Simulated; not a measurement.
# Pd6Ca6Pb5Bi, a composed functional: a self-consistent calculation at fixed positions

Program: an electronic-structure code (development build), plane waves with its own PAW datasets. The cell is a crystal's, with a point defect. It was generated, and needn't be a real material.

## Input

Lengths are in Å, energies in eV and positions fractional. Keys for the starting density, mixing and convergence are left out.

```yaml
crystal:
  lattice:
    - [7.668821, 0.073047, -0.055342]
    - [-3.771149, 6.564367, 0.000833]
    - [-0.054785, -0.030678, 7.442929]
  atoms:
    - { symbol: Pd, position: [0.331964, 0.662545, 0.994664] }
    - { symbol: Pd, position: [0.33957, 0.667405, 0.497675] }
    - { symbol: Pd, position: [0.666084, 0.334908, 0.99979] }
    - { symbol: Pd, position: [0.659764, 0.330769, 0.503807] }
    - { symbol: Ca, position: [0.595625, 0.000576, 0.254619] }
    - { symbol: Ca, position: [0.606503, 0.993088, 0.742504] }
    - { symbol: Ca, position: [0.386109, 0.389086, 0.251882] }
    - { symbol: Ca, position: [0.391948, 0.392365, 0.74565] }
    - { symbol: Ca, position: [3.8e-05, 0.603728, 0.253357] }
    - { symbol: Ca, position: [0.996292, 0.603454, 0.751324] }
    - { symbol: Pb, position: [0.258628, 0.003302, 0.997553] }
    - { symbol: Pb, position: [0.261697, 0.005476, 0.504206] }
    - { symbol: Pb, position: [0.741283, 0.743246, 0.991358] }
    - { symbol: Bi, position: [0.743499, 0.737808, 0.502361] }
    - { symbol: Pb, position: [0.00631, 0.265696, 0.999504] }
    - { symbol: Pb, position: [0.004179, 0.261908, 0.501355] }
    - { symbol: Pd, position: [0.998418, 0.995547, 0.246698] }
    - { symbol: Pd, position: [0.995603, 0.994824, 0.75054] }
kpoints:
  mp_grid: { grid: [3, 3, 3], shift: [0.5, 0.5, 0.0] }
magnetization:
  spin_polarized: false
scf:
  occupations: { method: fermi_dirac, width: 0.1029 }
  lower_state_search: "off"
hamiltonian:
  pseudopotentials: { kind: paw }
  xc: { exchange: r2scan, correlation: pbe }
basis:
  ecutwfc: 500
```

## Result

- Free energy: -124857.1768 eV per cell, -6936.5098 eV per atom (its zero depends on the PAW datasets)
- Energy extrapolated to zero smearing: -124857.0612 eV per cell
- Valence electrons: 253
- k-points at the start of the run: 14
- Spin: not polarised

Electrons near each atom are the smooth valence density's integral over a sphere (radii in Å: Pd 1.40, Ca 1.40, Pb 1.40, Bi 1.40). The spheres may overlap, only waves up to 11 Å⁻¹ are summed, and the values aren't ionic charges.

| Atom | Electrons |
|---|---|
| Pd 1 | 17.38 |
| Pd 2 | 17.40 |
| Pd 3 | 17.37 |
| Pd 4 | 17.40 |
| Ca 5 | 8.53 |
| Ca 6 | 8.56 |
| Ca 7 | 8.56 |
| Ca 8 | 8.58 |
| Ca 9 | 8.54 |
| Ca 10 | 8.56 |
| Pb 11 | 12.25 |
| Pb 12 | 12.27 |
| Pb 13 | 12.26 |
| Bi 14 | 13.09 |
| Pb 15 | 12.24 |
| Pb 16 | 12.25 |
| Pd 17 | 17.59 |
| Pd 18 | 17.66 |

Long-wave Fourier components of the smooth valence density, as its integral over the cell times exp(-iG·r), in electrons:

| h k l | d, Å | Re | Im |
|---|---|---|---|
| 0 0 1 | 7.442 | -1.60 | 2.28 |
| 1 0 0 | 6.685 | 10.5 | -0.14 |
| 0 1 0 | 6.600 | 10.5 | 0.81 |
| 1 -1 0 | 6.576 | 14.1 | -0.56 |
| 1 0 -1 | 5.015 | 3.69 | -0.92 |
| 0 1 -1 | 4.957 | 0.59 | -0.37 |
| 1 -1 -1 | 4.949 | -0.34 | -0.88 |
| 1 0 1 | 4.933 | 0.74 | -1.23 |
| 0 1 1 | 4.918 | -1.56 | -0.50 |
| 1 -1 1 | 4.907 | -0.80 | 1.23 |
| 1 1 0 | 3.848 | 40.0 | -8.23 |
| 2 -1 0 | 3.834 | 45.6 | 10.0 |
| 1 -2 0 | 3.785 | 44.5 | -12.2 |
| 0 0 2 | 3.721 | 43.1 | 0.57 |

This state isn't known to be the ground state.
